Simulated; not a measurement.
# Li2S2H2, PBE: a self-consistent calculation at fixed positions

Program: an electronic-structure code (development build), plane waves with its own PAW datasets. The cell is strained, with displaced atoms. It was generated, and needn't be a real material.

## Input

Lengths are in Å, energies in eV and positions fractional. Keys for the starting density, mixing and convergence are left out.

```yaml
crystal:
  lattice:
    - [-6.245417, -0.106772, 0.09971]
    - [-0.093373, -2.739026, 2.691983]
    - [0.004062, 2.732428, 2.68526]
  atoms:
    - { symbol: Li, position: [0.496842, 0.494126, 0.500357] }
    - { symbol: Li, position: [0.996826, 0.489466, 0.519506] }
    - { symbol: S, position: [0.259117, 0.47717, 0.986812] }
    - { symbol: S, position: [0.762604, 0.000888, 0.448316] }
    - { symbol: H, position: [0.752702, 0.971476, 0.139138] }
    - { symbol: H, position: [0.245626, 0.140818, 0.985027] }
kpoints:
  mp_grid: { grid: [3, 5, 5], shift: [0.5, 0.0, 0.5] }
magnetization:
  spin_polarized: false
scf:
  occupations: { method: gaussian, width: 0.0438 }
  lower_state_search: "off"
hamiltonian:
  pseudopotentials: { kind: paw }
  xc: pbe
basis:
  ecutwfc: 420
```

## Result

- Free energy: -2249.3512 eV per cell, -374.8919 eV per atom (its zero depends on the PAW datasets)
- Energy extrapolated to zero smearing: -2249.3512 eV per cell
- Valence electrons: 20
- k-points at the start of the run: 38
- Spin: not polarised

Electrons near each atom are the smooth valence density's integral over a sphere (radii in Å: Li 1.40, S 1.32, H 0.66). The spheres may overlap, only waves up to 11 Å⁻¹ are summed, and the values aren't ionic charges.

| Atom | Electrons |
|---|---|
| Li 1 | 2.80 |
| Li 2 | 2.83 |
| S 3 | 5.60 |
| S 4 | 5.72 |
| H 5 | 0.93 |
| H 6 | 0.80 |

Long-wave Fourier components of the smooth valence density, as its integral over the cell times exp(-iG·r), in electrons:

| h k l | d, Å | Re | Im |
|---|---|---|---|
| 1 0 0 | 6.240 | 0.15 | 0.00 |
| 0 1 0 | 3.837 | -3.10 | -1.24 |
| 0 0 1 | 3.830 | -2.96 | -1.17 |
| 1 1 0 | 3.340 | -0.65 | 6.58 |
| 1 0 -1 | 3.266 | -2.23 | -6.32 |
| 1 0 1 | 3.263 | 1.48 | -6.09 |
| 1 -1 0 | 3.201 | 1.49 | 6.19 |
| 2 0 0 | 3.120 | -3.00 | 0.89 |
| 0 1 -1 | 2.735 | -0.31 | 1.03 |
| 0 1 1 | 2.688 | 0.10 | -2.08 |
| 1 1 -1 | 2.537 | -1.77 | 0.41 |
| 1 1 1 | 2.498 | 0.10 | -0.13 |
| 2 1 0 | 2.479 | -4.04 | 0.37 |
| 1 -1 1 | 2.473 | 1.61 | -0.21 |

This state isn't known to be the ground state.
